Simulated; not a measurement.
# Ca4Sr4Ru4, a composed functional: a self-consistent calculation at fixed positions

Program: an electronic-structure code (development build), plane waves with its own PAW datasets. The cell is a known structure type with other elements put in, then strained and with its atoms displaced. It was generated, and needn't be a real material.

## Input

Lengths are in Å, energies in eV and positions fractional. Keys for the starting density, mixing and convergence are left out.

```yaml
crystal:
  lattice:
    - [8.044301, 0.231588, 0.031364]
    - [0.141079, 4.997362, 0.164386]
    - [0.035456, 0.305055, 9.095369]
  atoms:
    - { symbol: Ca, position: [0.143931, 0.197956, 0.069101] }
    - { symbol: Ca, position: [0.356871, 0.772143, 0.549637] }
    - { symbol: Ca, position: [0.606254, 0.313308, 0.407758] }
    - { symbol: Ca, position: [0.864096, 0.770314, 0.939836] }
    - { symbol: Sr, position: [0.025765, 0.236118, 0.699555] }
    - { symbol: Sr, position: [0.45959, 0.737694, 0.17279] }
    - { symbol: Sr, position: [0.52586, 0.255107, 0.828394] }
    - { symbol: Sr, position: [0.987294, 0.777402, 0.296944] }
    - { symbol: Ru, position: [0.267904, 0.257374, 0.423759] }
    - { symbol: Ru, position: [0.227822, 0.730336, 0.882184] }
    - { symbol: Ru, position: [0.751336, 0.234697, 0.087531] }
    - { symbol: Ru, position: [0.750778, 0.77425, 0.618703] }
kpoints:
  mp_grid: { grid: [3, 4, 2], shift: [0.5, 0.5, 0.0] }
magnetization:
  spin_polarized: false
scf:
  occupations: { method: gaussian, width: 0.1585 }
  lower_state_search: "off"
hamiltonian:
  pseudopotentials: { kind: paw }
  xc:
    exchange: { pbe: { weight: 1.0, kappa: 0.657, mu: 0.1116 } }
    correlation: { pbe: { weight: 1.0, beta: 0.0478 } }
basis:
  ecutwfc: 420
```

## Result

- Free energy: -44304.5500 eV per cell, -3692.0458 eV per atom (its zero depends on the PAW datasets)
- Energy extrapolated to zero smearing: -44304.4608 eV per cell
- Valence electrons: 144
- k-points at the start of the run: 12
- Spin: not polarised

Electrons near each atom are the smooth valence density's integral over a sphere (radii in Å: Ca 1.40, Sr 1.40, Ru 1.40). The spheres may overlap, only waves up to 11 Å⁻¹ are summed, and the values aren't ionic charges.

| Atom | Electrons |
|---|---|
| Ca 1 | 8.52 |
| Ca 2 | 8.58 |
| Ca 3 | 8.53 |
| Ca 4 | 8.58 |
| Sr 5 | 8.05 |
| Sr 6 | 8.06 |
| Sr 7 | 8.05 |
| Sr 8 | 8.02 |
| Ru 9 | 14.98 |
| Ru 10 | 14.89 |
| Ru 11 | 14.93 |
| Ru 12 | 14.78 |

Long-wave Fourier components of the smooth valence density, as its integral over the cell times exp(-iG·r), in electrons:

| h k l | d, Å | Re | Im |
|---|---|---|---|
| 0 0 1 | 9.080 | 3.01 | 2.86 |
| 1 0 0 | 8.034 | -0.35 | -3.01 |
| 1 0 1 | 6.032 | 10.6 | 9.21 |
| 1 0 -1 | 6.002 | 11.7 | 1.85 |
| 0 1 0 | 4.983 | 3.70 | 0.50 |
| 0 0 2 | 4.540 | 16.0 | 0.81 |
| 0 1 1 | 4.495 | -14.2 | 0.79 |
| 1 1 0 | 4.346 | 5.89 | 6.20 |
| 0 1 -1 | 4.252 | 19.1 | -0.84 |
| 1 -1 0 | 4.131 | 5.59 | -2.74 |
| 2 0 0 | 4.017 | -26.8 | -0.03 |
| 1 1 1 | 4.016 | 20.7 | -2.71 |
| 1 0 2 | 3.961 | 23.1 | -5.76 |
| 1 0 -2 | 3.944 | -29.7 | -0.73 |

This state isn't known to be the ground state.
